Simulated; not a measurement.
# Pr2Si3Zn6, a composed functional: a self-consistent calculation at fixed positions

Program: an electronic-structure code (development build), plane waves with its own PAW datasets. The cell is a known structure type with other elements put in, then strained and with its atoms displaced. It was generated, and needn't be a real material.

## Input

Lengths are in Å, energies in eV and positions fractional. Keys for the starting density, mixing and convergence are left out.

```yaml
crystal:
  lattice:
    - [7.550385, 0.024476, 0.043365]
    - [-3.753995, 6.780908, -0.149138]
    - [0.023219, -0.078802, 4.097782]
  atoms:
    - { symbol: Pr, position: [0.358056, 0.695518, 0.976995] }
    - { symbol: Pr, position: [0.706202, 0.339641, 0.969009] }
    - { symbol: Si, position: [0.37347, 0.014295, 0.481116] }
    - { symbol: Si, position: [0.611314, 0.637699, 0.494658] }
    - { symbol: Si, position: [0.991463, 0.386133, 0.477217] }
    - { symbol: Zn, position: [0.706559, 0.987028, 0.519139] }
    - { symbol: Zn, position: [0.288037, 0.307148, 0.482564] }
    - { symbol: Zn, position: [0.049215, 0.703389, 0.493938] }
    - { symbol: Zn, position: [0.207027, 0.977407, 0.951899] }
    - { symbol: Zn, position: [0.773393, 0.80309, 0.007451] }
    - { symbol: Zn, position: [0.005023, 0.174759, 0.981583] }
kpoints:
  mp_grid: { grid: [3, 3, 5], shift: [0.0, 0.0, 0.5] }
magnetization:
  spin_polarized: false
scf:
  occupations: { method: methfessel_paxton, width: 0.2549 }
  lower_state_search: "off"
hamiltonian:
  pseudopotentials: { kind: paw }
  xc:
    exchange: { pbe: { weight: 1.0, kappa: 0.554, mu: 0.2248 } }
    correlation: lda
basis:
  ecutwfc: 420
```

## Result

- Free energy: -36042.2802 eV per cell, -3276.5709 eV per atom (its zero depends on the PAW datasets)
- Energy extrapolated to zero smearing: -36042.2594 eV per cell
- Valence electrons: 110
- k-points at the start of the run: 23
- Spin: not polarised

Electrons near each atom are the smooth valence density's integral over a sphere (radii in Å: Pr 1.40, Si 1.40, Zn 1.40). The spheres may overlap, only waves up to 11 Å⁻¹ are summed, and the values aren't ionic charges.

| Atom | Electrons |
|---|---|
| Pr 1 | 10.54 |
| Pr 2 | 10.47 |
| Si 3 | 3.56 |
| Si 4 | 3.51 |
| Si 5 | 3.52 |
| Zn 6 | 11.37 |
| Zn 7 | 11.26 |
| Zn 8 | 11.45 |
| Zn 9 | 11.58 |
| Zn 10 | 11.54 |
| Zn 11 | 11.37 |

Long-wave Fourier components of the smooth valence density, as its integral over the cell times exp(-iG·r), in electrons:

| h k l | d, Å | Re | Im |
|---|---|---|---|
| 0 1 0 | 6.789 | 12.9 | 4.41 |
| 1 0 0 | 6.617 | 9.44 | -1.60 |
| 1 -1 0 | 6.580 | 6.06 | 5.01 |
| 0 0 1 | 4.095 | 9.07 | 5.42 |
| 1 1 0 | 3.893 | 0.01 | 1.49 |
| 1 -2 0 | 3.871 | 1.10 | 10.5 |
| 2 -1 0 | 3.775 | -10.7 | -5.93 |
| 0 1 -1 | 3.567 | 7.16 | -2.08 |
| 1 -1 1 | 3.522 | 5.84 | -2.41 |
| 1 0 -1 | 3.495 | 3.13 | 4.10 |
| 1 0 1 | 3.469 | 3.84 | 4.67 |
| 0 1 1 | 3.449 | 7.81 | 5.04 |
| 1 -1 -1 | 3.433 | 4.41 | 1.00 |
| 0 2 0 | 3.395 | -15.6 | 4.74 |

This state isn't known to be the ground state.
